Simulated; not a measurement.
# YbSiPt2, PBE: a self-consistent calculation at fixed positions

Program: an electronic-structure code (development build), plane waves with its own PAW datasets. The cell is a known structure type with other elements put in, then strained and with its atoms displaced. It was generated, and needn't be a real material.

## Input

Lengths are in Å, energies in eV and positions fractional. Keys for the starting density, mixing and convergence are left out.

```yaml
crystal:
  lattice:
    - [-0.040109, 3.154076, 3.105251]
    - [3.131978, -0.050513, 3.115655]
    - [3.125477, 3.157979, -0.044012]
  atoms:
    - { symbol: Yb, position: [0.52033, 0.513265, 0.476412] }
    - { symbol: Si, position: [0.999781, 0.985379, 0.009552] }
    - { symbol: Pt, position: [0.245572, 0.258545, 0.224678] }
    - { symbol: Pt, position: [0.773482, 0.720858, 0.765016] }
kpoints:
  mp_grid: { grid: [5, 5, 5], shift: [0.0, 0.0, 0.0] }
magnetization:
  spin_polarized: false
scf:
  occupations: { method: gaussian, width: 0.0382 }
  lower_state_search: "off"
hamiltonian:
  pseudopotentials: { kind: paw }
  xc: pbe
basis:
  ecutwfc: 420
```

## Result

- Free energy: -39478.6371 eV per cell, -9869.6593 eV per atom (its zero depends on the PAW datasets)
- Energy extrapolated to zero smearing: -39478.6349 eV per cell
- Valence electrons: 64
- k-points at the start of the run: 63
- Spin: not polarised

Electrons near each atom are the smooth valence density's integral over a sphere (radii in Å: Yb 1.40, Si 1.40, Pt 1.40). The spheres may overlap, only waves up to 11 Å⁻¹ are summed, and the values aren't ionic charges.

| Atom | Electrons |
|---|---|
| Yb 1 | 22.60 |
| Si 2 | 3.38 |
| Pt 3 | 17.19 |
| Pt 4 | 17.20 |

Long-wave Fourier components of the smooth valence density, as its integral over the cell times exp(-iG·r), in electrons:

| h k l | d, Å | Re | Im |
|---|---|---|---|
| 0 1 0 | 3.667 | -19.6 | 1.49 |
| 0 0 1 | 3.658 | -13.2 | -2.71 |
| 1 0 0 | 3.652 | -14.3 | 2.20 |
| 1 1 1 | 3.590 | -18.9 | 1.11 |
| 1 0 1 | 3.181 | -4.14 | 0.89 |
| 0 1 1 | 3.148 | -4.54 | -1.08 |
| 1 1 0 | 3.132 | -4.96 | -3.55 |
| 1 -1 0 | 2.254 | 28.5 | -2.49 |
| 0 1 -1 | 2.251 | 28.1 | -2.52 |
| 1 0 -1 | 2.233 | 28.0 | -4.97 |
| 1 1 2 | 2.221 | 28.0 | 2.14 |
| 2 1 1 | 2.212 | 27.8 | -2.80 |
| 1 2 1 | 2.208 | 28.0 | -0.35 |
| 1 -1 1 | 1.929 | -7.44 | -1.53 |

This state isn't known to be the ground state.
